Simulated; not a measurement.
# LaAs, r2SCAN: a self-consistent calculation at fixed positions

Program: an electronic-structure code (development build), plane waves with its own PAW datasets. The cell is a known structure type with other elements put in, at an estimated volume, with no exact symmetry. It was generated, and needn't be a real material.

## Input

Lengths are in Å, energies in eV and positions fractional. Keys for the starting density, mixing and convergence are left out.

```yaml
crystal:
  lattice:
    - [0.14605522, 3.05651425, 3.08208468]
    - [3.12075966, 0.10030386, 3.12783604]
    - [3.09997292, 3.08147788, 0.12109061]
  atoms:
    - { symbol: La, position: [0.484684, 0.573315, 0.438829] }
    - { symbol: As, position: [0.938598, 0.006588, 0.078388] }
kpoints:
  mp_grid: { grid: [5, 5, 5], shift: [0.5, 0.5, 0.0] }
magnetization:
  spin_polarized: false
scf:
  occupations: { method: gaussian, width: 0.0396 }
  lower_state_search: "off"
hamiltonian:
  pseudopotentials: { kind: paw }
  xc: r2scan
basis:
  ecutwfc: 500
```

## Result

- Free energy: -11132.3720 eV per cell, -5566.1860 eV per atom (its zero depends on the PAW datasets)
- Energy extrapolated to zero smearing: -11132.3720 eV per cell
- Valence electrons: 26
- k-points at the start of the run: 63
- Spin: not polarised

Electrons near each atom are the smooth valence density's integral over a sphere (radii in Å: La 1.40, As 1.40). The spheres may overlap, only waves up to 11 Å⁻¹ are summed, and the values aren't ionic charges.

| Atom | Electrons |
|---|---|
| La 1 | 8.26 |
| As 2 | 14.36 |

Long-wave Fourier components of the smooth valence density, as its integral over the cell times exp(-iG·r), in electrons:

| h k l | d, Å | Re | Im |
|---|---|---|---|
| 1 1 1 | 3.644 | 6.02 | -1.80 |
| 0 1 0 | 3.487 | 6.66 | 1.78 |
| 0 0 1 | 3.456 | 5.19 | -7.16 |
| 1 0 0 | 3.418 | 5.35 | 3.69 |
| 1 1 0 | 3.040 | 13.5 | 2.06 |
| 0 1 1 | 3.032 | 12.9 | -5.56 |
| 1 0 1 | 3.016 | 13.7 | 0.73 |
| 1 2 1 | 2.207 | 9.46 | -2.31 |
| 1 1 2 | 2.183 | 7.97 | -3.87 |
| 2 1 1 | 2.167 | 9.30 | 2.01 |
| 0 1 -1 | 2.117 | 7.92 | 1.98 |
| 1 -1 0 | 2.096 | 8.18 | 3.96 |
| 1 0 -1 | 2.091 | 6.34 | 5.24 |
| 1 2 2 | 1.881 | 4.00 | -4.11 |

This state isn't known to be the ground state.
